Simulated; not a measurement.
# Fe4Cl4O4, PBE +U: a self-consistent calculation at fixed positions

Program: an electronic-structure code (development build), plane waves with its own PAW datasets. The cell matches entry 2106381 of the Crystallography Open Database, at 0.998 times its volume per atom.

## Input

Lengths are in Å, energies in eV and positions fractional. Keys for the starting density, mixing and convergence are left out.

```yaml
crystal:
  lattice:
    - [3.77781246, 0.0, 0.0]
    - [0.0, 7.91241832, 0.0]
    - [0.0, 0.0, 6.60017817]
  atoms:
    - { symbol: Fe, position: [0.25, 0.11568, 0.375], spin: 4.0 }
    - { symbol: Fe, position: [0.25, 0.11568, 0.875], spin: -4.0 }
    - { symbol: Fe, position: [0.75, 0.88432, 0.125], spin: 4.0 }
    - { symbol: Fe, position: [0.75, 0.88432, 0.625], spin: -4.0 }
    - { symbol: Cl, position: [0.25, 0.33003, 0.125] }
    - { symbol: Cl, position: [0.25, 0.33003, 0.625] }
    - { symbol: Cl, position: [0.75, 0.66997, 0.375] }
    - { symbol: Cl, position: [0.75, 0.66997, 0.875] }
    - { symbol: O, position: [0.25, 0.95168, 0.125] }
    - { symbol: O, position: [0.25, 0.95168, 0.625] }
    - { symbol: O, position: [0.75, 0.04832, 0.375] }
    - { symbol: O, position: [0.75, 0.04832, 0.875] }
kpoints:
  mp_grid: { grid: [5, 3, 3], shift: [0.0, 0.5, 0.0] }
magnetization:
  spin_polarized: true
scf:
  occupations: { method: fermi_dirac }
hamiltonian:
  pseudopotentials: { kind: paw }
  xc: pbe
  hubbard:
    projectors: all-electron-ortho-atomic
    sites:
      - { species: Fe, l: d, u_eff: 4.34 }
      - { species: O, l: p, u_eff: 3.77 }
basis:
  ecutwfc: 420
```

## Result

- Free energy: -24499.6086 eV per cell, -2041.6341 eV per atom (its zero depends on the PAW datasets)
- Energy extrapolated to zero smearing: -24499.6086 eV per cell
- Valence electrons: 116
- k-points at the start of the run: 15
- Spin: collinear
- Total spin moment of the cell: about 0.0 μB

Electrons near each atom are the smooth valence density's integral over a sphere (radii in Å: Fe 1.40, Cl 1.28, O 0.95). The spheres may overlap, only waves up to 11 Å⁻¹ are summed, and the values aren't ionic charges. The spin moments are the program's own, from other spheres that don't overlap.

| Atom | Electrons | Spin moment, μB |
|---|---|---|
| Fe 1 | 15.55 | 3.91 |
| Fe 2 | 15.55 | -3.91 |
| Fe 3 | 15.55 | 3.91 |
| Fe 4 | 15.55 | -3.91 |
| Cl 5 | 6.25 | 0.00 |
| Cl 6 | 6.25 | 0.00 |
| Cl 7 | 6.25 | 0.00 |
| Cl 8 | 6.25 | 0.00 |
| O 9 | 5.81 | 0.18 |
| O 10 | 5.81 | -0.18 |
| O 11 | 5.81 | 0.18 |
| O 12 | 5.81 | -0.18 |

Long-wave Fourier components of the smooth valence density, as its integral over the cell times exp(-iG·r), in electrons:

| h k l | d, Å | Re | Im |
|---|---|---|---|
| 0 1 0 | 7.912 | 54.4 | 0.00 |
| 0 2 0 | 3.956 | 12.6 | 0.00 |
| 1 1 0 | 3.409 | -39.9 | 0.00 |
| 1 -1 0 | 3.409 | 39.9 | 0.00 |
| 0 1 2 | 3.046 | 22.5 | 0.00 |
| 0 1 -2 | 3.046 | -22.5 | 0.00 |
| 1 2 0 | 2.732 | -22.1 | 0.00 |
| 1 -2 0 | 2.732 | 22.1 | 0.00 |
| 0 3 0 | 2.638 | -2.09 | 0.00 |
| 0 2 2 | 2.534 | 57.8 | 0.00 |
| 0 2 -2 | 2.534 | -57.8 | 0.00 |
| 1 0 2 | 2.485 | 13.7 | 0.00 |
| 1 0 -2 | 2.485 | -13.7 | 0.00 |
| 1 1 2 | 2.371 | 18.5 | 0.00 |

This state isn't known to be the ground state.
